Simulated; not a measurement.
# Re3BeCo4B4, PBE: a self-consistent calculation at fixed positions

Program: an electronic-structure code (development build), plane waves with its own PAW datasets. The cell is a crystal's, with a point defect. It was generated, and needn't be a real material.

## Input

Lengths are in Å, energies in eV and positions fractional. Keys for the starting density, mixing and convergence are left out.

```yaml
crystal:
  lattice:
    - [5.499388, 0.020373, -0.040457]
    - [0.011618, 3.177633, 0.02039]
    - [-0.046947, 0.041489, 6.383192]
  atoms:
    - { symbol: Re, position: [0.000713, 0.261246, 0.176092] }
    - { symbol: Be, position: [0.49684, 0.741298, 0.661506] }
    - { symbol: Re, position: [0.52002, 0.234862, 0.287552] }
    - { symbol: Re, position: [0.943212, 0.795568, 0.852165] }
    - { symbol: Co, position: [0.163772, 0.285468, 0.569157] }
    - { symbol: Co, position: [0.300564, 0.736221, 0.07531] }
    - { symbol: Co, position: [0.646483, 0.239196, 0.92893] }
    - { symbol: Co, position: [0.88804, 0.737675, 0.489872] }
    - { symbol: B, position: [0.723068, 0.210282, 0.624009] }
    - { symbol: B, position: [0.757854, 0.79985, 0.117204] }
    - { symbol: B, position: [0.227947, 0.208408, 0.922276] }
    - { symbol: B, position: [0.268234, 0.73818, 0.385025] }
kpoints:
  mp_grid: { grid: [4, 6, 3], shift: [0.0, 0.0, 0.5] }
magnetization:
  spin_polarized: false
scf:
  occupations: { method: fermi_dirac }
  lower_state_search: "off"
hamiltonian:
  pseudopotentials: { kind: paw }
  xc: pbe
basis:
  ecutwfc: 420
```

## Result

- Free energy: -53822.9646 eV per cell, -4485.2471 eV per atom (its zero depends on the PAW datasets)
- Energy extrapolated to zero smearing: -53822.8286 eV per cell
- Valence electrons: 127
- k-points at the start of the run: 38
- Spin: not polarised

Electrons near each atom are the smooth valence density's integral over a sphere (radii in Å: Re 1.40, Be 1.31, Co 1.39, B 1.15). The spheres may overlap, only waves up to 11 Å⁻¹ are summed, and the values aren't ionic charges.

| Atom | Electrons |
|---|---|
| Re 1 | 14.56 |
| Be 2 | 2.22 |
| Re 3 | 14.11 |
| Re 4 | 14.60 |
| Co 5 | 17.56 |
| Co 6 | 18.45 |
| Co 7 | 18.13 |
| Co 8 | 17.84 |
| B 9 | 3.23 |
| B 10 | 3.82 |
| B 11 | 3.60 |
| B 12 | 3.37 |

Long-wave Fourier components of the smooth valence density, as its integral over the cell times exp(-iG·r), in electrons:

| h k l | d, Å | Re | Im |
|---|---|---|---|
| 0 0 1 | 6.382 | 8.37 | -7.65 |
| 1 0 0 | 5.499 | 15.6 | 0.17 |
| 1 0 -1 | 4.197 | -7.25 | -6.88 |
| 1 0 1 | 4.136 | -22.4 | 10.4 |
| 0 0 2 | 3.191 | 22.7 | -4.32 |
| 0 1 0 | 3.177 | -0.25 | -8.07 |
| 0 1 1 | 2.859 | 3.62 | 2.20 |
| 0 1 -1 | 2.830 | 5.58 | -0.73 |
| 1 0 -2 | 2.778 | 31.0 | 6.49 |
| 1 1 0 | 2.760 | 0.15 | 17.5 |
| 2 0 0 | 2.749 | -0.70 | -0.58 |
| 1 0 2 | 2.743 | -17.0 | -10.2 |
| 1 -1 0 | 2.742 | -3.05 | -8.05 |
| 2 0 -1 | 2.539 | -12.3 | 4.11 |

This state isn't known to be the ground state.
